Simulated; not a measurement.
# SnRh, a composed functional: a self-consistent calculation at fixed positions

Program: an electronic-structure code (development build), plane waves with its own PAW datasets. The cell is a known structure type with other elements put in, at an estimated volume. It was generated, and needn't be a real material.

## Input

Lengths are in Å, energies in eV and positions fractional. Keys for the starting density, mixing and convergence are left out.

```yaml
crystal:
  lattice:
    - [3.26858274, 0.0, 0.0]
    - [0.0, 3.26858274, 0.0]
    - [0.0, 0.0, 3.26858274]
  atoms:
    - { symbol: Sn, position: [0.0, 0.0, 0.0] }
    - { symbol: Rh, position: [0.5, 0.5, 0.5] }
kpoints:
  mp_grid: { grid: [6, 6, 6], shift: [0.5, 0.5, 0.5] }
magnetization:
  spin_polarized: false
scf:
  occupations: { method: gaussian, width: 0.0235 }
  lower_state_search: "off"
hamiltonian:
  pseudopotentials: { kind: paw }
  xc: { exchange: r2scan, correlation: pbe }
basis:
  ecutwfc: 500
```

## Result

- Free energy: -12453.6950 eV per cell, -6226.8475 eV per atom (its zero depends on the PAW datasets)
- Energy extrapolated to zero smearing: -12453.6943 eV per cell
- Valence electrons: 31
- k-points at the start of the run: 10
- Spin: not polarised

Electrons near each atom are the smooth valence density's integral over a sphere (radii in Å: Sn 1.40, Rh 1.40). The spheres may overlap, only waves up to 11 Å⁻¹ are summed, and the values aren't ionic charges.

| Atom | Electrons |
|---|---|
| Sn 1 | 12.30 |
| Rh 2 | 16.32 |

Long-wave Fourier components of the smooth valence density, as the integral over the cell of the density times exp(-iG·r), in electrons:

| h k l | d, Å | Re | Im |
|---|---|---|---|
| 0 0 1 | 3.269 | -2.82 | 0.00 |
| 0 1 0 | 3.269 | -2.82 | 0.00 |
| 1 0 0 | 3.269 | -2.82 | 0.00 |
| 0 1 1 | 2.311 | 14.4 | 0.00 |
| 0 1 -1 | 2.311 | 14.4 | 0.00 |
| 1 0 1 | 2.311 | 14.4 | 0.00 |
| 1 0 -1 | 2.311 | 14.4 | 0.00 |
| 1 1 0 | 2.311 | 14.4 | 0.00 |
| 1 -1 0 | 2.311 | 14.4 | 0.00 |
| 1 1 1 | 1.887 | -1.24 | 0.00 |
| 1 1 -1 | 1.887 | -1.24 | 0.00 |
| 1 -1 1 | 1.887 | -1.24 | 0.00 |
| 1 -1 -1 | 1.887 | -1.24 | 0.00 |
| 0 0 2 | 1.634 | 8.52 | 0.00 |

This state isn't known to be the ground state.
